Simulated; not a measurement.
# Ce2In2Pt4N2, r2SCAN: a self-consistent calculation at fixed positions

Program: an electronic-structure code (development build), plane waves with its own PAW datasets. The cell is a known structure type with other elements put in, at an estimated volume. It was generated, and needn't be a real material.

## Input

Lengths are in Å, energies in eV and positions fractional. Keys for the starting density, mixing and convergence are left out.

```yaml
crystal:
  lattice:
    - [3.84785641, 0.0, 0.0]
    - [0.0, 3.8536734, 0.0]
    - [0.0, 0.0, 12.26837708]
  atoms:
    - { symbol: Ce, position: [0.25, 0.25, 0.09877] }
    - { symbol: Ce, position: [0.75, 0.75, 0.90123] }
    - { symbol: In, position: [0.25, 0.25, 0.60793] }
    - { symbol: In, position: [0.75, 0.75, 0.39207] }
    - { symbol: Pt, position: [0.25, 0.25, 0.4081] }
    - { symbol: Pt, position: [0.75, 0.75, 0.5919] }
    - { symbol: Pt, position: [0.25, 0.25, 0.7956] }
    - { symbol: Pt, position: [0.75, 0.75, 0.2044] }
    - { symbol: "N", position: [0.75, 0.25, 0.0] }
    - { symbol: "N", position: [0.25, 0.75, 0.0] }
kpoints:
  mp_grid: { grid: [5, 5, 2], shift: [0.0, 0.5, 0.5] }
magnetization:
  spin_polarized: false
scf:
  occupations: { method: methfessel_paxton, width: 0.0403 }
  lower_state_search: standard
hamiltonian:
  pseudopotentials: { kind: paw }
  xc: r2scan
basis:
  ecutwfc: 500
```

## Result

- Free energy: -75324.3731 eV per cell, -7532.4373 eV per atom (its zero depends on the PAW datasets)
- Energy extrapolated to zero smearing: -75324.3729 eV per cell
- Valence electrons: 132
- k-points at the start of the run: 9
- Spin: not polarised

Electrons near each atom are the smooth valence density's integral over a sphere (radii in Å: Ce 1.40, In 1.40, Pt 1.40, N 1.02). The spheres may overlap, only waves up to 11 Å⁻¹ are summed, and the values aren't ionic charges.

| Atom | Electrons |
|---|---|
| Ce 1 | 9.61 |
| Ce 2 | 9.61 |
| In 3 | 11.96 |
| In 4 | 11.96 |
| Pt 5 | 17.10 |
| Pt 6 | 17.10 |
| Pt 7 | 17.16 |
| Pt 8 | 17.16 |
| N 9 | 4.94 |
| N 10 | 4.94 |

Long-wave Fourier components of the smooth valence density, as its integral over the cell times exp(-iG·r), in electrons:

| h k l | d, Å | Re | Im |
|---|---|---|---|
| 0 0 1 | 12.268 | -10.7 | 0.00 |
| 0 0 2 | 6.134 | 6.22 | 0.00 |
| 0 0 3 | 4.090 | -3.42 | 0.00 |
| 0 1 1 | 3.677 | 14.7 | 0.00 |
| 0 1 -1 | 3.677 | -14.7 | 0.00 |
| 1 0 1 | 3.671 | 14.7 | 0.00 |
| 1 0 -1 | 3.671 | -14.7 | 0.00 |
| 0 1 2 | 3.263 | 8.50 | 0.00 |
| 0 1 -2 | 3.263 | -8.50 | 0.00 |
| 1 0 2 | 3.260 | 8.50 | 0.00 |
| 1 0 -2 | 3.260 | -8.50 | 0.00 |
| 0 0 4 | 3.067 | -19.8 | 0.00 |
| 0 1 3 | 2.805 | -28.8 | 0.00 |
| 0 1 -3 | 2.805 | 28.8 | 0.00 |

This state isn't known to be the ground state.
